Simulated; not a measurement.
# Li2In2, r2SCAN: a self-consistent calculation at fixed positions

Program: an electronic-structure code (development build), plane waves with its own PAW datasets. The cell is a known structure type with other elements put in, at an estimated volume. It was generated, and needn't be a real material.

## Input

Lengths are in Å, energies in eV and positions fractional. Keys for the starting density, mixing and convergence are left out.

```yaml
crystal:
  lattice:
    - [4.480793, 0.0, 0.0]
    - [0.0, 4.480793, 0.0]
    - [0.0, 0.0, 4.296865]
  atoms:
    - { symbol: Li, position: [0.0, 0.5, 0.5] }
    - { symbol: Li, position: [0.5, 0.0, 0.5] }
    - { symbol: In, position: [0.0, 0.0, 0.0] }
    - { symbol: In, position: [0.5, 0.5, 0.0] }
kpoints:
  mp_grid: { grid: [4, 4, 4], shift: [0.5, 0.5, 0.0] }
magnetization:
  spin_polarized: false
scf:
  occupations: { method: fermi_dirac }
  lower_state_search: "off"
hamiltonian:
  pseudopotentials: { kind: paw }
  xc: r2scan
basis:
  ecutwfc: 500
```

## Result

- Free energy: -11635.2118 eV per cell, -2908.8029 eV per atom (its zero depends on the PAW datasets)
- Energy extrapolated to zero smearing: -11635.1929 eV per cell
- Valence electrons: 32
- k-points at the start of the run: 9
- Spin: not polarised

Electrons near each atom are the smooth valence density's integral over a sphere (radii in Å: Li 1.40, In 1.40). The spheres may overlap, only waves up to 11 Å⁻¹ are summed, and the values aren't ionic charges.

| Atom | Electrons |
|---|---|
| Li 1 | 2.55 |
| Li 2 | 2.55 |
| In 3 | 11.42 |
| In 4 | 11.42 |

Long-wave Fourier components of the smooth valence density, as its integral over the cell times exp(-iG·r), in electrons:

| h k l | d, Å | Re | Im |
|---|---|---|---|
| 0 0 1 | 4.297 | 15.0 | 0.00 |
| 1 1 0 | 3.168 | 12.1 | 0.00 |
| 1 -1 0 | 3.168 | 12.1 | 0.00 |
| 1 1 1 | 2.550 | 16.1 | 0.00 |
| 1 1 -1 | 2.550 | 16.1 | 0.00 |
| 1 -1 1 | 2.550 | 16.1 | 0.00 |
| 1 -1 -1 | 2.550 | 16.1 | 0.00 |
| 0 2 0 | 2.240 | 14.1 | 0.00 |
| 2 0 0 | 2.240 | 14.1 | 0.00 |
| 0 0 2 | 2.148 | 13.6 | 0.00 |
| 0 2 1 | 1.987 | 6.38 | 0.00 |
| 0 2 -1 | 1.987 | 6.38 | 0.00 |
| 2 0 1 | 1.987 | 6.38 | 0.00 |
| 2 0 -1 | 1.987 | 6.38 | 0.00 |

This state isn't known to be the ground state.
